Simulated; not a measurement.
# Bi4Mg2Ga2, a composed functional: a self-consistent calculation at fixed positions

Program: an electronic-structure code (development build), plane waves with its own PAW datasets. The cell is a known structure type with other elements put in, at an estimated volume. It was generated, and needn't be a real material.

## Input

Lengths are in Å, energies in eV and positions fractional. Keys for the starting density, mixing and convergence are left out.

```yaml
crystal:
  lattice:
    - [2.502845, 4.335054, 0.0]
    - [-2.502845, 4.335054, 0.0]
    - [0.0, 0.0, 9.712052]
  atoms:
    - { symbol: Bi, position: [0.3333, 0.3334, 0.08837] }
    - { symbol: Bi, position: [0.6666, 0.6667, 0.58837] }
    - { symbol: Bi, position: [0.3333, 0.3334, 0.41163] }
    - { symbol: Bi, position: [0.6667, 0.6667, 0.91163] }
    - { symbol: Mg, position: [0.6667, 0.6666, 0.25] }
    - { symbol: Mg, position: [0.3334, 0.3333, 0.75] }
    - { symbol: Ga, position: [0.0, 0.0, 0.0] }
    - { symbol: Ga, position: [0.0, 0.0, 0.5] }
kpoints:
  mp_grid: { grid: [3, 3, 1], shift: [0, 0, 0] }
magnetization:
  spin_polarized: false
scf:
  occupations: { method: fermi_dirac }
hamiltonian:
  pseudopotentials: { kind: paw }
  xc: { preset: r2scan0, exx: 0.373 }
basis:
  ecutwfc: 500
```

## Result

The hybrid ran on the mesh above. Its free energy and density were then corrected to a 4×4×2 mesh, by adding the change that an r2SCAN run showed between the two meshes.

- Free energy: -61056.5090 eV per cell, -7632.0636 eV per atom (its zero depends on the PAW datasets)
- Valence electrons: 106
- k-points at the start of the run: 5
- Spin: not polarised

Electrons near each atom are the smooth valence density's integral over a sphere (radii in Å: Bi 1.40, Mg 1.40, Ga 1.40). The spheres may overlap, only waves up to 11 Å⁻¹ are summed, and the values aren't ionic charges.

| Atom | Electrons |
|---|---|
| Bi 1 | 12.88 |
| Bi 2 | 12.88 |
| Bi 3 | 12.88 |
| Bi 4 | 12.88 |
| Mg 5 | 8.71 |
| Mg 6 | 8.71 |
| Ga 7 | 11.79 |
| Ga 8 | 11.79 |

Long-wave Fourier components of the smooth valence density, as its integral over the cell times exp(-iG·r), in electrons:

| h k l | d, Å | Re | Im |
|---|---|---|---|
| 0 0 2 | 4.856 | 25.7 | 0.00 |
| 0 1 0 | 4.335 | -8.22 | 0.00 |
| 1 0 0 | 4.335 | -8.21 | 0.00 |
| 1 1 0 | 4.335 | -8.21 | 0.00 |
| 0 1 1 | 3.959 | -4.91 | 0.01 |
| 0 1 -1 | 3.959 | 4.91 | -0.01 |
| 1 0 1 | 3.959 | -4.91 | 0.00 |
| 1 0 -1 | 3.959 | 4.91 | 0.01 |
| 1 1 1 | 3.959 | 4.90 | 0.00 |
| 1 1 -1 | 3.959 | -4.91 | 0.01 |
| 0 1 2 | 3.234 | 18.5 | 0.00 |
| 0 1 -2 | 3.234 | 18.5 | 0.00 |
| 1 0 2 | 3.234 | 18.5 | 0.00 |
| 1 0 -2 | 3.234 | 18.5 | -0.01 |

This state isn't known to be the ground state.
